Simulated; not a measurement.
# Co2F6Cs2, r2SCAN: a self-consistent calculation at fixed positions

Program: an electronic-structure code (development build), plane waves with its own PAW datasets. The cell is a known structure type with other elements put in, at an estimated volume. It was generated, and needn't be a real material.

## Input

Lengths are in Å, energies in eV and positions fractional. Keys for the starting density, mixing and convergence are left out.

```yaml
crystal:
  lattice:
    - [4.19700343, 0.0, 0.0]
    - [0.0, 4.19700343, 0.0]
    - [0.0, 0.0, 8.39400685]
  symmetry: { detect: false, time_reversal: true }
  atoms:
    - { symbol: Co, position: [0.0, 0.0, 0.0], spin: 3.0 }
    - { symbol: Co, position: [0.0, 0.0, 0.5], spin: -3.0 }
    - { symbol: F, position: [0.5, 0.0, 0.0] }
    - { symbol: F, position: [0.5, 0.0, 0.5] }
    - { symbol: F, position: [0.0, 0.5, 0.0] }
    - { symbol: F, position: [0.0, 0.5, 0.5] }
    - { symbol: F, position: [0.0, 0.0, 0.25] }
    - { symbol: F, position: [0.0, 0.0, 0.75] }
    - { symbol: Cs, position: [0.5, 0.5, 0.25] }
    - { symbol: Cs, position: [0.5, 0.5, 0.75] }
kpoints:
  mp_grid: { grid: [4, 4, 2], shift: [0.0, 0.0, 0.0] }
magnetization:
  spin_polarized: true
scf:
  occupations: { method: gaussian, width: 0.059 }
hamiltonian:
  pseudopotentials: { kind: paw }
  xc: r2scan
basis:
  ecutwfc: 500
```

## Result

- Free energy: -26501.4492 eV per cell, -2650.1449 eV per atom (its zero depends on the PAW datasets)
- Energy extrapolated to zero smearing: -26501.4492 eV per cell
- Valence electrons: 94
- k-points at the start of the run: 20
- Spin: collinear
- Total spin moment of the cell: about 0.0 μB

Electrons near each atom are the smooth valence density's integral over a sphere (radii in Å: Co 1.39, F 0.96, Cs 1.40). The spheres may overlap, only waves up to 11 Å⁻¹ are summed, and the values aren't ionic charges. The spin moments are the program's own, from other spheres that don't overlap.

| Atom | Electrons | Spin moment, μB |
|---|---|---|
| Co 1 | 16.10 | 2.65 |
| Co 2 | 16.10 | -2.65 |
| F 3 | 6.75 | 0.06 |
| F 4 | 6.75 | -0.06 |
| F 5 | 6.75 | 0.06 |
| F 6 | 6.75 | -0.06 |
| F 7 | 6.75 | 0.00 |
| F 8 | 6.75 | 0.00 |
| Cs 9 | 6.70 | 0.00 |
| Cs 10 | 6.70 | 0.00 |

Long-wave Fourier components of the smooth valence density, as the integral over the cell of the density times exp(-iG·r), in electrons:

| h k l | d, Å | Re | Im |
|---|---|---|---|
| 0 1 0 | 4.197 | 30.7 | 0.00 |
| 1 0 0 | 4.197 | 30.7 | 0.00 |
| 0 0 2 | 4.197 | 30.7 | 0.00 |
| 1 0 1 | 3.754 | -0.02 | 0.00 |
| 1 0 -1 | 3.754 | 0.02 | 0.00 |
| 1 1 0 | 2.968 | 19.5 | 0.00 |
| 1 -1 0 | 2.968 | 19.5 | 0.00 |
| 0 1 2 | 2.968 | 19.4 | 0.00 |
| 0 1 -2 | 2.968 | 19.5 | 0.00 |
| 1 0 2 | 2.968 | 19.5 | 0.00 |
| 1 0 -2 | 2.968 | 19.5 | 0.00 |
| 1 1 1 | 2.798 | 0.03 | 0.00 |
| 1 1 -1 | 2.798 | 0.05 | 0.00 |
| 1 -1 1 | 2.798 | -0.05 | 0.00 |

This state isn't known to be the ground state.
